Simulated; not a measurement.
# NaS2Cr, r2SCAN: a self-consistent calculation at fixed positions

Program: an electronic-structure code (development build), plane waves with its own PAW datasets. The cell is strained, with displaced atoms. It was generated, and needn't be a real material.

## Input

Lengths are in Å, energies in eV and positions fractional. Keys for the starting density, mixing and convergence are left out.

```yaml
crystal:
  lattice:
    - [3.598768, 0.0547, 0.034689]
    - [-1.752012, 2.960606, -4.5e-05]
    - [-1.719823, 1.005358, 6.227584]
  atoms:
    - { symbol: Na, position: [0.533473, 0.50922, 0.499591] }
    - { symbol: S, position: [0.307961, 0.663437, 0.822307] }
    - { symbol: S, position: [0.666708, 0.241994, 0.233256] }
    - { symbol: Cr, position: [0.958975, 0.039805, 0.001925] }
kpoints:
  mp_grid: { grid: [6, 6, 3], shift: [0.5, 0.0, 0.0] }
magnetization:
  spin_polarized: false
scf:
  occupations: { method: fermi_dirac }
  lower_state_search: "off"
hamiltonian:
  pseudopotentials: { kind: paw }
  xc: r2scan
basis:
  ecutwfc: 500
```

## Result

- Free energy: -6685.0300 eV per cell, -1671.2575 eV per atom (its zero depends on the PAW datasets)
- Energy extrapolated to zero smearing: -6684.9614 eV per cell
- Valence electrons: 35
- k-points at the start of the run: 54
- Spin: not polarised

Electrons near each atom are the smooth valence density's integral over a sphere (radii in Å: Na 1.40, S 1.32, Cr 1.40). The spheres may overlap, only waves up to 11 Å⁻¹ are summed, and the values aren't ionic charges.

| Atom | Electrons |
|---|---|
| Na 1 | 8.48 |
| S 2 | 5.65 |
| S 3 | 5.45 |
| Cr 4 | 13.68 |

Long-wave Fourier components of the smooth valence density, as the integral over the cell of the density times exp(-iG·r), in electrons:

| h k l | d, Å | Re | Im |
|---|---|---|---|
| 0 0 1 | 6.238 | 7.08 | -0.70 |
| 0 0 2 | 3.119 | 11.8 | 1.50 |
| 1 0 0 | 3.093 | 0.21 | 3.69 |
| 1 -1 -1 | 2.996 | 3.71 | 5.63 |
| 0 1 0 | 2.944 | 1.14 | -2.32 |
| 1 0 -1 | 2.943 | 10.4 | -0.24 |
| 1 -1 0 | 2.901 | 10.7 | 4.39 |
| 0 1 1 | 2.855 | 10.4 | -3.35 |
| 1 0 1 | 2.626 | 17.4 | 0.48 |
| 1 -1 -2 | 2.537 | 16.9 | 3.78 |
| 0 1 -1 | 2.505 | 16.8 | -0.92 |
| 1 -1 1 | 2.372 | -1.40 | 5.69 |
| 1 0 -2 | 2.372 | 1.37 | 3.30 |
| 0 1 2 | 2.347 | 0.63 | -1.78 |

This state isn't known to be the ground state. Spin polarisation was switched off, and a magnetic state may lie much lower.
